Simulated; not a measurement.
# S3In2, a composed functional: a self-consistent calculation at fixed positions

Program: an electronic-structure code (development build), plane waves with its own PAW datasets. The cell is a known structure type with other elements put in, at an estimated volume. It was generated, and needn't be a real material.

## Input

Lengths are in Å, energies in eV and positions fractional. Keys for the starting density, mixing and convergence are left out.

```yaml
crystal:
  lattice:
    - [1.973909, 3.418909, 0.0]
    - [-1.973909, 3.418909, 0.0]
    - [-1.973909, 1.139633, 9.555993]
  atoms:
    - { symbol: S, position: [0.401, 0.198, 0.203] }
    - { symbol: S, position: [0.599, 0.802, 0.797] }
    - { symbol: In, position: [0.222, 0.556, 0.666] }
    - { symbol: In, position: [0.778, 0.444, 0.334] }
    - { symbol: S, position: [0.0, 0.0, 0.0] }
kpoints:
  mp_grid: { grid: [5, 5, 2], shift: [0.0, 0.0, 0.5] }
magnetization:
  spin_polarized: false
scf:
  occupations: { method: fermi_dirac, width: 0.0737 }
  lower_state_search: "off"
hamiltonian:
  pseudopotentials: { kind: paw }
  xc: { exchange: { pbe: 0.34, b88: 0.66 }, correlation: lyp }
basis:
  ecutwfc: 420
```

## Result

- Free energy: -13929.7290 eV per cell, -2785.9458 eV per atom (its zero depends on the PAW datasets)
- Energy extrapolated to zero smearing: -13929.6577 eV per cell
- Valence electrons: 44
- k-points at the start of the run: 15
- Spin: not polarised

Electrons near each atom are the smooth valence density's integral over a sphere (radii in Å: S 1.32, In 1.40). The spheres may overlap, only waves up to 11 Å⁻¹ are summed, and the values aren't ionic charges.

| Atom | Electrons |
|---|---|
| S 1 | 5.20 |
| S 2 | 5.20 |
| In 3 | 11.39 |
| In 4 | 11.39 |
| S 5 | 4.90 |

Long-wave Fourier components of the smooth valence density, as the integral over the cell of the density times exp(-iG·r), in electrons:

| h k l | d, Å | Re | Im |
|---|---|---|---|
| 0 0 1 | 9.556 | -3.41 | 0.00 |
| 0 0 2 | 4.778 | -12.7 | 0.00 |
| 0 1 1 | 3.395 | 0.85 | 0.00 |
| 1 0 0 | 3.395 | 0.86 | 0.00 |
| 1 1 0 | 3.395 | 0.86 | 0.00 |
| 0 1 0 | 3.326 | -10.3 | 0.00 |
| 1 0 -1 | 3.326 | -10.3 | 0.00 |
| 1 1 1 | 3.326 | -10.3 | 0.00 |
| 0 0 3 | 3.185 | 14.4 | 0.00 |
| 0 1 2 | 3.086 | 10.1 | 0.00 |
| 1 0 1 | 3.086 | 10.1 | 0.00 |
| 1 1 -1 | 3.086 | 10.1 | 0.00 |
| 0 1 -1 | 2.937 | 18.9 | 0.00 |
| 1 0 -2 | 2.937 | 18.9 | 0.00 |

This state isn't known to be the ground state.
